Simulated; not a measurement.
# Cd2Co6N2Ti2O2Br2, LDA: a self-consistent calculation at fixed positions

Program: an electronic-structure code (development build), plane waves with its own PAW datasets. The cell is a stack of two films. It was generated, and needn't be a real material.

## Input

Lengths are in Å, energies in eV and positions fractional. Keys for the starting density, mixing and convergence are left out.

```yaml
crystal:
  lattice:
    - [3.589067, 0.012799, -0.013899]
    - [-0.013323, -3.720885, -0.000292]
    - [-0.063485, 0.001279, 16.469144]
  atoms:
    - { symbol: Cd, position: [0.273945, 0.511069, 0.178275] }
    - { symbol: Cd, position: [0.269648, 0.522009, 0.424237] }
    - { symbol: Co, position: [0.782352, 0.537693, 0.059927], spin: 3.0 }
    - { symbol: Co, position: [0.78617, 0.526269, 0.303197], spin: -3.0 }
    - { symbol: Co, position: [0.272464, 0.025673, 0.060069], spin: 3.0 }
    - { symbol: Co, position: [0.268094, 0.032349, 0.303544], spin: -3.0 }
    - { symbol: Co, position: [0.773757, 0.020054, 0.182864], spin: 3.0 }
    - { symbol: Co, position: [0.7805, 0.01497, 0.42532], spin: -3.0 }
    - { symbol: "N", position: [0.761246, 0.016421, 0.059868] }
    - { symbol: "N", position: [0.77294, 0.017106, 0.303481] }
    - { symbol: Ti, position: [0.479601, 0.217491, 0.791677], spin: 1.0 }
    - { symbol: Ti, position: [0.971513, 0.741135, 0.688771], spin: -1.0 }
    - { symbol: O, position: [0.966394, 0.245351, 0.714339] }
    - { symbol: O, position: [0.485565, 0.722381, 0.767214] }
    - { symbol: Br, position: [0.974996, 0.24637, 0.901542] }
    - { symbol: Br, position: [0.472567, 0.725429, 0.581045] }
kpoints:
  mp_grid: { grid: [5, 5, 2], shift: [0.0, 0.0, 0.5] }
magnetization:
  spin_polarized: true
scf:
  occupations: { method: fermi_dirac }
hamiltonian:
  pseudopotentials: { kind: paw }
  xc: lda
basis:
  ecutwfc: 420
```

## Result

- Free energy: -58764.0131 eV per cell, -3672.7508 eV per atom (its zero depends on the PAW datasets)
- Energy extrapolated to zero smearing: -58763.7225 eV per cell
- Valence electrons: 202
- k-points at the start of the run: 25
- Spin: collinear

Electrons near each atom are the smooth valence density's integral over a sphere (radii in Å: Cd 1.40, Co 1.39, N 1.02, Ti 1.40, O 0.95, Br 1.40). The spheres may overlap, only waves up to 11 Å⁻¹ are summed, and the values aren't ionic charges. The spin moments are the program's own, from other spheres that don't overlap.

| Atom | Electrons | Spin moment, μB |
|---|---|---|
| Cd 1 | 19.18 | -0.02 |
| Cd 2 | 19.08 | -0.02 |
| Co 3 | 17.33 | 0.67 |
| Co 4 | 17.48 | 0.40 |
| Co 5 | 17.58 | 0.33 |
| Co 6 | 17.74 | 0.23 |
| Co 7 | 17.05 | 0.96 |
| Co 8 | 16.69 | 0.83 |
| N 9 | 5.19 | 0.01 |
| N 10 | 5.25 | 0.01 |
| Ti 11 | 11.52 | -0.37 |
| Ti 12 | 11.55 | -0.45 |
| O 13 | 5.76 | -0.01 |
| O 14 | 5.76 | -0.01 |
| Br 15 | 6.14 | 0.01 |
| Br 16 | 6.19 | 0.00 |

Long-wave Fourier components of the smooth valence density, as its integral over the cell times exp(-iG·r), in electrons:

| h k l | d, Å | Re | Im |
|---|---|---|---|
| 0 0 1 | 16.469 | 3.68 | -59.1 |
| 0 0 2 | 8.234 | -26.9 | -3.59 |
| 0 0 3 | 5.490 | 9.94 | -47.3 |
| 0 0 4 | 4.117 | 1.67 | -3.94 |
| 0 1 0 | 3.721 | 4.79 | -0.10 |
| 0 1 -1 | 3.630 | 3.97 | -7.10 |
| 0 1 1 | 3.629 | 3.21 | -12.7 |
| 1 0 0 | 3.589 | 3.59 | 5.07 |
| 1 0 -1 | 3.512 | -2.88 | 5.11 |
| 1 0 1 | 3.501 | 0.69 | -0.29 |
| 0 1 -2 | 3.391 | -13.3 | 1.96 |
| 0 1 2 | 3.390 | 11.5 | 4.94 |
| 1 0 -2 | 3.299 | -0.43 | 3.58 |
| 0 0 5 | 3.294 | 0.98 | -21.4 |

This state isn't known to be the ground state.
